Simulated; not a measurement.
# Y2O8Pt6, PBE: a self-consistent calculation at fixed positions

Program: an electronic-structure code (development build), plane waves with its own PAW datasets. The cell is a known structure type with other elements put in, then strained and with its atoms displaced. It was generated, and needn't be a real material.

## Input

Lengths are in Å, energies in eV and positions fractional. Keys for the starting density, mixing and convergence are left out.

```yaml
crystal:
  lattice:
    - [5.781304, 0.00259, -1.1e-05]
    - [0.00259, 5.777832, 0.002851]
    - [-1.1e-05, 0.002851, 5.780153]
  atoms:
    - { symbol: "Y", position: [0.02446, 0.0049, 0.984545] }
    - { symbol: "Y", position: [0.508785, 0.492479, 0.497401] }
    - { symbol: O, position: [0.275256, 0.239798, 0.267325] }
    - { symbol: O, position: [0.230369, 0.724452, 0.763071] }
    - { symbol: O, position: [0.741268, 0.733142, 0.231192] }
    - { symbol: O, position: [0.757847, 0.284313, 0.740052] }
    - { symbol: O, position: [0.768512, 0.748879, 0.768602] }
    - { symbol: O, position: [0.753552, 0.234865, 0.240789] }
    - { symbol: O, position: [0.244005, 0.242056, 0.749931] }
    - { symbol: O, position: [0.259435, 0.753574, 0.272616] }
    - { symbol: Pt, position: [0.274625, 0.001174, 0.474472] }
    - { symbol: Pt, position: [0.512041, 0.758978, 0.994315] }
    - { symbol: Pt, position: [0.738548, 0.00011, 0.509735] }
    - { symbol: Pt, position: [0.498411, 0.248626, 0.993068] }
    - { symbol: Pt, position: [0.001544, 0.480702, 0.745725] }
    - { symbol: Pt, position: [0.969628, 0.522198, 0.226975] }
kpoints:
  mp_grid: { grid: [3, 3, 3], shift: [0.0, 0.0, 0.0] }
magnetization:
  spin_polarized: false
scf:
  occupations: { method: fermi_dirac }
  lower_state_search: "off"
hamiltonian:
  pseudopotentials: { kind: paw }
  xc: pbe
basis:
  ecutwfc: 420
```

## Result

- Free energy: -87368.3458 eV per cell, -5460.5216 eV per atom (its zero depends on the PAW datasets)
- Energy extrapolated to zero smearing: -87368.2399 eV per cell
- Valence electrons: 178
- k-points at the start of the run: 14
- Spin: not polarised

Electrons near each atom are the smooth valence density's integral over a sphere (radii in Å: Y 1.40, O 0.95, Pt 1.40). The spheres may overlap, only waves up to 11 Å⁻¹ are summed, and the values aren't ionic charges.

| Atom | Electrons |
|---|---|
| Y 1 | 8.85 |
| Y 2 | 8.86 |
| O 3 | 5.81 |
| O 4 | 5.73 |
| O 5 | 5.90 |
| O 6 | 5.86 |
| O 7 | 5.75 |
| O 8 | 5.70 |
| O 9 | 5.78 |
| O 10 | 5.77 |
| Pt 11 | 17.71 |
| Pt 12 | 17.41 |
| Pt 13 | 17.17 |
| Pt 14 | 17.29 |
| Pt 15 | 17.85 |
| Pt 16 | 17.48 |

Long-wave Fourier components of the smooth valence density, as its integral over the cell times exp(-iG·r), in electrons:

| h k l | d, Å | Re | Im |
|---|---|---|---|
| 1 0 0 | 5.781 | -3.41 | 3.21 |
| 0 0 1 | 5.780 | 2.30 | 0.61 |
| 0 1 0 | 5.778 | -0.11 | -0.46 |
| 1 1 0 | 4.089 | -18.5 | -3.36 |
| 0 1 1 | 4.088 | -10.3 | -0.66 |
| 1 0 -1 | 4.088 | -8.36 | -1.78 |
| 1 0 1 | 4.088 | -8.47 | 4.66 |
| 1 -1 0 | 4.085 | -15.2 | -5.95 |
| 0 1 -1 | 4.084 | -17.2 | 4.59 |
| 1 1 1 | 3.339 | -3.83 | -0.79 |
| 1 -1 -1 | 3.337 | 9.38 | -1.08 |
| 1 1 -1 | 3.337 | 0.92 | -1.37 |
| 1 -1 1 | 3.335 | -4.68 | -0.72 |
| 2 0 0 | 2.891 | -2.81 | 3.51 |

This state isn't known to be the ground state.
